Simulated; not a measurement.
# W4Hf2, PBE: a self-consistent calculation at fixed positions

Program: an electronic-structure code (development build), plane waves with its own PAW datasets. The cell matches entry 1537906 of the Crystallography Open Database, at 1.002 times its volume per atom.

## Input

Lengths are in Å, energies in eV and positions fractional. Keys for the starting density, mixing and convergence are left out.

```yaml
crystal:
  lattice:
    - [0.0, 3.788452, 3.788452]
    - [3.788452, 0.0, 3.788452]
    - [3.788452, 3.788452, 0.0]
  atoms:
    - { symbol: W, position: [0.625, 0.625, 0.625] }
    - { symbol: W, position: [0.125, 0.625, 0.625] }
    - { symbol: W, position: [0.625, 0.625, 0.125] }
    - { symbol: W, position: [0.625, 0.125, 0.625] }
    - { symbol: Hf, position: [0.0, 0.0, 0.0] }
    - { symbol: Hf, position: [0.25, 0.25, 0.25] }
kpoints:
  mp_grid: { grid: [4, 4, 4], shift: [0.0, 0.0, 0.0] }
magnetization:
  spin_polarized: false
scf:
  occupations: { method: fermi_dirac }
  lower_state_search: "off"
hamiltonian:
  pseudopotentials: { kind: paw }
  xc: pbe
basis:
  ecutwfc: 420
```

## Result

- Free energy: -72983.1148 eV per cell, -12163.8525 eV per atom (its zero depends on the PAW datasets)
- Energy extrapolated to zero smearing: -72983.0909 eV per cell
- Valence electrons: 108
- k-points at the start of the run: 8
- Spin: not polarised

Electrons near each atom are the smooth valence density's integral over a sphere (radii in Å: W 1.40, Hf 1.40). The spheres may overlap, only waves up to 11 Å⁻¹ are summed, and the values aren't ionic charges.

| Atom | Electrons |
|---|---|
| W 1 | 12.72 |
| W 2 | 12.72 |
| W 3 | 12.72 |
| W 4 | 12.72 |
| Hf 5 | 23.93 |
| Hf 6 | 23.93 |

Long-wave Fourier components of the smooth valence density, as its integral over the cell times exp(-iG·r), in electrons:

| h k l | d, Å | Re | Im |
|---|---|---|---|
| 0 1 0 | 4.375 | 6.71 | -6.71 |
| 1 0 0 | 4.375 | 6.71 | -6.71 |
| 0 0 1 | 4.375 | 6.71 | -6.71 |
| 1 1 1 | 4.375 | 6.71 | 6.71 |
| 1 -1 0 | 2.679 | 32.0 | 0.00 |
| 0 1 -1 | 2.679 | 32.0 | 0.00 |
| 1 0 -1 | 2.679 | 32.0 | 0.00 |
| 1 2 1 | 2.679 | 32.0 | 0.00 |
| 2 1 1 | 2.679 | 32.0 | 0.00 |
| 1 1 2 | 2.679 | 32.0 | 0.00 |
| 0 2 1 | 2.284 | 20.9 | 20.9 |
| 1 2 0 | 2.284 | 20.9 | 20.9 |
| 1 -1 1 | 2.284 | 20.9 | -20.9 |
| 1 -1 -1 | 2.284 | 20.9 | 20.9 |

This state isn't known to be the ground state.
